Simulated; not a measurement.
# Ge3Yb3Pd3, r2SCAN: a self-consistent calculation at fixed positions

Program: an electronic-structure code (development build), plane waves with its own PAW datasets. The cell is a known structure type with other elements put in, at an estimated volume. It was generated, and needn't be a real material.

## Input

Lengths are in Å, energies in eV and positions fractional. Keys for the starting density, mixing and convergence are left out.

```yaml
crystal:
  lattice:
    - [6.914206, 0.0, 0.0]
    - [-3.457103, 5.98788, 0.0]
    - [0.0, 0.0, 4.057601]
  atoms:
    - { symbol: Ge, position: [0.0, 0.0, 0.0] }
    - { symbol: Yb, position: [0.58159, 0.0, 0.0] }
    - { symbol: Yb, position: [0.41841, 0.41841, 0.0] }
    - { symbol: Yb, position: [0.0, 0.58159, 0.0] }
    - { symbol: Ge, position: [0.3333, 0.6667, 0.5] }
    - { symbol: Ge, position: [0.6667, 0.3333, 0.5] }
    - { symbol: Pd, position: [0.25011, 0.0, 0.5] }
    - { symbol: Pd, position: [0.74989, 0.74989, 0.5] }
    - { symbol: Pd, position: [0.0, 0.25011, 0.5] }
kpoints:
  mp_grid: { grid: [3, 3, 5], shift: [0.0, 0.0, 0.0] }
magnetization:
  spin_polarized: false
scf:
  occupations: { method: fermi_dirac }
  lower_state_search: standard
hamiltonian:
  pseudopotentials: { kind: paw }
  xc: r2scan
basis:
  ecutwfc: 500
```

## Result

- Free energy: -75291.3503 eV per cell, -8365.7056 eV per atom (its zero depends on the PAW datasets)
- Energy extrapolated to zero smearing: -75291.1358 eV per cell
- Valence electrons: 168
- k-points at the start of the run: 12
- Spin: not polarised

Electrons near each atom are the smooth valence density's integral over a sphere (radii in Å: Ge 1.40, Yb 1.40, Pd 1.40). The spheres may overlap, only waves up to 11 Å⁻¹ are summed, and the values aren't ionic charges.

| Atom | Electrons |
|---|---|
| Ge 1 | 13.05 |
| Yb 2 | 22.07 |
| Yb 3 | 22.07 |
| Yb 4 | 22.07 |
| Ge 5 | 13.17 |
| Ge 6 | 13.17 |
| Pd 7 | 17.41 |
| Pd 8 | 17.41 |
| Pd 9 | 17.41 |

Long-wave Fourier components of the smooth valence density, as the integral over the cell of the density times exp(-iG·r), in electrons:

| h k l | d, Å | Re | Im |
|---|---|---|---|
| 0 1 0 | 5.988 | 0.06 | 0.00 |
| 1 0 0 | 5.988 | 0.06 | 0.00 |
| 1 -1 0 | 5.988 | 0.05 | 0.00 |
| 0 0 1 | 4.058 | 3.66 | 0.00 |
| 1 1 0 | 3.457 | -3.18 | 6.68 |
| 1 -2 0 | 3.457 | -3.18 | 6.68 |
| 2 -1 0 | 3.457 | -3.18 | -6.68 |
| 0 1 1 | 3.359 | -5.00 | 0.00 |
| 0 1 -1 | 3.359 | -5.00 | 0.00 |
| 1 0 1 | 3.359 | -5.00 | 0.00 |
| 1 0 -1 | 3.359 | -5.00 | 0.00 |
| 1 -1 1 | 3.359 | -4.99 | 0.00 |
| 1 -1 -1 | 3.359 | -4.99 | 0.00 |
| 0 2 0 | 2.994 | 21.6 | 0.00 |

This state isn't known to be the ground state.
